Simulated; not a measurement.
# CoS8Lu4, PBE: a self-consistent calculation at fixed positions

Program: an electronic-structure code (development build), plane waves with its own PAW datasets. The cell is a crystal's, with a point defect. It was generated, and needn't be a real material.

## Input

Lengths are in Å, energies in eV and positions fractional. Keys for the starting density, mixing and convergence are left out.

```yaml
crystal:
  lattice:
    - [0.074285, 5.571688, 5.584581]
    - [5.562092, -0.096946, 5.755812]
    - [5.316802, 5.497629, 0.148345]
  atoms:
    - { symbol: Co, position: [0.009074, 0.00137, 0.991743] }
    - { symbol: S, position: [0.378697, 0.377292, 0.372826] }
    - { symbol: S, position: [0.383252, 0.862038, 0.883251] }
    - { symbol: S, position: [0.37664, 0.375527, 0.873002] }
    - { symbol: S, position: [0.87802, 0.380034, 0.873135] }
    - { symbol: S, position: [0.87936, 0.373528, 0.37119] }
    - { symbol: S, position: [0.878049, 0.872381, 0.870694] }
    - { symbol: S, position: [0.382825, 0.87118, 0.378249] }
    - { symbol: S, position: [0.871107, 0.874037, 0.383608] }
    - { symbol: Lu, position: [0.635052, 0.615463, 0.630157] }
    - { symbol: Lu, position: [0.127605, 0.625267, 0.627642] }
    - { symbol: Lu, position: [0.630016, 0.630806, 0.12691] }
    - { symbol: Lu, position: [0.629256, 0.130895, 0.624117] }
kpoints:
  mp_grid: { grid: [3, 3, 3], shift: [0.5, 0.0, 0.5] }
magnetization:
  spin_polarized: false
scf:
  occupations: { method: fermi_dirac }
  lower_state_search: "off"
hamiltonian:
  pseudopotentials: { kind: paw }
  xc: pbe
basis:
  ecutwfc: 420
```

## Result

- Free energy: -71288.5589 eV per cell, -5483.7353 eV per atom (its zero depends on the PAW datasets)
- Energy extrapolated to zero smearing: -71288.3281 eV per cell
- Valence electrons: 165
- k-points at the start of the run: 14
- Spin: not polarised

Electrons near each atom are the smooth valence density's integral over a sphere (radii in Å: Co 1.39, S 1.32, Lu 1.40). The spheres may overlap, only waves up to 11 Å⁻¹ are summed, and the values aren't ionic charges.

| Atom | Electrons |
|---|---|
| Co 1 | 16.12 |
| S 2 | 5.20 |
| S 3 | 5.31 |
| S 4 | 5.24 |
| S 5 | 5.31 |
| S 6 | 5.24 |
| S 7 | 5.34 |
| S 8 | 5.23 |
| S 9 | 5.31 |
| Lu 10 | 22.79 |
| Lu 11 | 22.80 |
| Lu 12 | 22.82 |
| Lu 13 | 22.77 |

Long-wave Fourier components of the smooth valence density, as its integral over the cell times exp(-iG·r), in electrons:

| h k l | d, Å | Re | Im |
|---|---|---|---|
| 0 1 0 | 6.579 | -17.9 | 31.2 |
| 1 1 1 | 6.426 | -18.7 | -29.9 |
| 1 0 0 | 6.310 | -14.8 | 32.5 |
| 0 0 1 | 6.195 | -15.8 | 32.7 |
| 1 1 0 | 5.589 | 15.3 | -1.01 |
| 1 0 1 | 5.581 | 14.1 | 0.04 |
| 0 1 1 | 5.394 | 16.3 | 0.61 |
| 1 2 1 | 3.999 | 13.9 | -1.36 |
| 0 1 -1 | 3.954 | 13.8 | 2.74 |
| 2 1 1 | 3.944 | 13.8 | -2.02 |
| 1 -1 0 | 3.940 | 13.8 | -2.17 |
| 1 1 2 | 3.820 | 13.8 | 1.18 |
| 1 0 -1 | 3.773 | 13.6 | -2.88 |
| 1 2 0 | 3.428 | 40.8 | 23.4 |

This state isn't known to be the ground state.
